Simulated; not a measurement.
# O10Na2Cd2, a composed functional: a self-consistent calculation at fixed positions

Program: an electronic-structure code (development build), plane waves with its own PAW datasets. The cell is a slab in vacuum. It was generated, and needn't be a real material.

## Input

Lengths are in Å, energies in eV and positions fractional. Keys for the starting density, mixing and convergence are left out.

```yaml
crystal:
  lattice:
    - [4.445582, 0.0, 0.0]
    - [0.083577, -9.718089, 0.0]
    - [0.0, 0.0, 16.450511]
  atoms:
    - { symbol: O, position: [0.242205, 0.541698, 0.172866] }
    - { symbol: O, position: [0.772797, 0.04525, 0.172078] }
    - { symbol: O, position: [0.275981, 0.876129, 0.243256] }
    - { symbol: O, position: [0.272003, 0.163025, 0.272776] }
    - { symbol: O, position: [0.260131, 0.210111, 0.099276] }
    - { symbol: O, position: [0.261241, 0.918095, 0.071715] }
    - { symbol: O, position: [0.742269, 0.711797, 0.10029] }
    - { symbol: O, position: [0.737277, 0.418832, 0.074428] }
    - { symbol: O, position: [0.755618, 0.37534, 0.244496] }
    - { symbol: O, position: [0.757954, 0.663864, 0.271343] }
    - { symbol: Na, position: [0.500131, 0.791441, 0.023248] }
    - { symbol: Na, position: [0.505799, 0.288779, 0.022386] }
    - { symbol: Cd, position: [0.847062, 0.543182, 0.172608] }
    - { symbol: Cd, position: [0.17287, 0.041963, 0.172166] }
kpoints:
  mp_grid: { grid: [4, 2, 1], shift: [0.0, 0.5, 0.0] }
magnetization:
  spin_polarized: false
scf:
  occupations: { method: fermi_dirac }
  lower_state_search: "off"
hamiltonian:
  pseudopotentials: { kind: paw }
  xc: { exchange: slater, correlation: vwn5 }
basis:
  ecutwfc: 420
```

## Result

- Free energy: -24677.1437 eV per cell, -1762.6531 eV per atom (its zero depends on the PAW datasets)
- Energy extrapolated to zero smearing: -24676.6464 eV per cell
- Valence electrons: 118
- k-points at the start of the run: 4
- Spin: not polarised

Electrons near each atom are the smooth valence density's integral over a sphere (radii in Å: O 0.95, Na 1.40, Cd 1.40). The spheres may overlap, only waves up to 11 Å⁻¹ are summed, and the values aren't ionic charges.

| Atom | Electrons |
|---|---|
| O 1 | 5.45 |
| O 2 | 5.43 |
| O 3 | 5.18 |
| O 4 | 5.16 |
| O 5 | 5.36 |
| O 6 | 5.39 |
| O 7 | 5.36 |
| O 8 | 5.38 |
| O 9 | 5.17 |
| O 10 | 5.18 |
| Na 11 | 9.23 |
| Na 12 | 9.10 |
| Cd 13 | 19.56 |
| Cd 14 | 19.50 |

Long-wave Fourier components of the smooth valence density, as its integral over the cell times exp(-iG·r), in electrons:

| h k l | d, Å | Re | Im |
|---|---|---|---|
| 0 0 1 | 16.451 | 60.4 | -84.0 |
| 0 1 0 | 9.718 | 0.24 | 0.02 |
| 0 1 1 | 8.367 | 0.36 | 0.07 |
| 0 1 -1 | 8.367 | 0.23 | 0.04 |
| 0 0 2 | 8.225 | -23.2 | -63.5 |
| 0 1 2 | 6.278 | 0.57 | -0.17 |
| 0 1 -2 | 6.278 | 0.20 | 0.01 |
| 0 0 3 | 5.484 | -28.8 | -2.88 |
| 0 2 0 | 4.859 | 15.6 | -9.59 |
| 0 1 3 | 4.776 | 0.28 | -0.52 |
| 0 1 -3 | 4.776 | 0.33 | 0.07 |
| 0 2 1 | 4.660 | -13.7 | -20.3 |
| 0 2 -1 | 4.660 | 18.4 | 25.7 |
| 1 0 0 | 4.445 | 0.25 | -0.72 |

This state isn't known to be the ground state.
